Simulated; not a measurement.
# F2Ba2O2Pd, PBE +U: a self-consistent calculation at fixed positions

Program: an electronic-structure code (development build), plane waves with its own PAW datasets. The cell is strained, with displaced atoms. It was generated, and needn't be a real material.

## Input

Lengths are in Å, energies in eV and positions fractional. Keys for the starting density, mixing and convergence are left out.

```yaml
crystal:
  lattice:
    - [-0.040319, 4.074393, 0.042833]
    - [4.158954, -0.040319, -0.015752]
    - [2.086039, 1.944373, -6.781566]
  atoms:
    - { symbol: F, position: [0.720089, 0.220395, 0.496986] }
    - { symbol: F, position: [0.227164, 0.735516, 0.50351] }
    - { symbol: Ba, position: [0.374936, 0.369609, 0.264452] }
    - { symbol: Ba, position: [0.652691, 0.64638, 0.734807] }
    - { symbol: O, position: [0.497017, 0.053065, 0.994101] }
    - { symbol: O, position: [0.010567, 0.489387, 0.012334] }
    - { symbol: Pd, position: [0.978709, 0.988832, 0.008336] }
kpoints:
  mp_grid: { grid: [5, 5, 3], shift: [0.0, 0.5, 0.5] }
magnetization:
  spin_polarized: true
scf:
  occupations: { method: fermi_dirac }
hamiltonian:
  pseudopotentials: { kind: paw }
  xc: pbe
  hubbard:
    projectors: atomic
    sites: [{ species: Pd, l: d, u: 3.01, j: 0.96 }]
    double_counting: amf
basis:
  ecutwfc: 420
```

## Result

- Free energy: -21630.3291 eV per cell, -3090.0470 eV per atom (its zero depends on the PAW datasets)
- Energy extrapolated to zero smearing: -21630.3024 eV per cell
- Valence electrons: 64
- k-points at the start of the run: 38
- Spin: collinear, with every site's spin moment under 0.01 μB

Electrons near each atom are the smooth valence density's integral over a sphere (radii in Å: F 0.96, Ba 1.40, O 0.95, Pd 1.40). The spheres may overlap, only waves up to 11 Å⁻¹ are summed, and the values aren't ionic charges.

| Atom | Electrons |
|---|---|
| F 1 | 6.73 |
| F 2 | 6.73 |
| Ba 3 | 7.47 |
| Ba 4 | 7.46 |
| O 5 | 5.65 |
| O 6 | 5.64 |
| Pd 7 | 17.44 |

Eigenvalues of the Hubbard occupation matrices (spin up; spin down):

- Pd 7 4d: 0.67 0.96 0.98 0.98 0.98; 0.67 0.96 0.98 0.98 0.98

Long-wave Fourier components of the smooth valence density, as the integral over the cell of the density times exp(-iG·r), in electrons:

| h k l | d, Å | Re | Im |
|---|---|---|---|
| 0 0 1 | 6.794 | 12.8 | -1.08 |
| 0 1 1 | 3.985 | 5.28 | -0.96 |
| 0 1 0 | 3.968 | 7.21 | -0.66 |
| 1 0 0 | 3.924 | 6.60 | 1.92 |
| 1 0 1 | 3.879 | 6.83 | 0.77 |
| 0 0 2 | 3.397 | 25.5 | -1.77 |
| 0 1 2 | 3.075 | 18.2 | -1.28 |
| 1 0 -1 | 3.061 | 17.4 | 1.80 |
| 0 1 -1 | 3.052 | 16.9 | -1.22 |
| 1 0 2 | 2.997 | 16.1 | -1.62 |
| 1 -1 0 | 2.938 | -1.47 | -0.76 |
| 1 1 1 | 2.882 | -1.45 | -0.81 |
| 1 -1 -1 | 2.717 | 12.3 | 0.49 |
| 1 -1 1 | 2.677 | 12.5 | -0.33 |

This state isn't known to be the ground state.
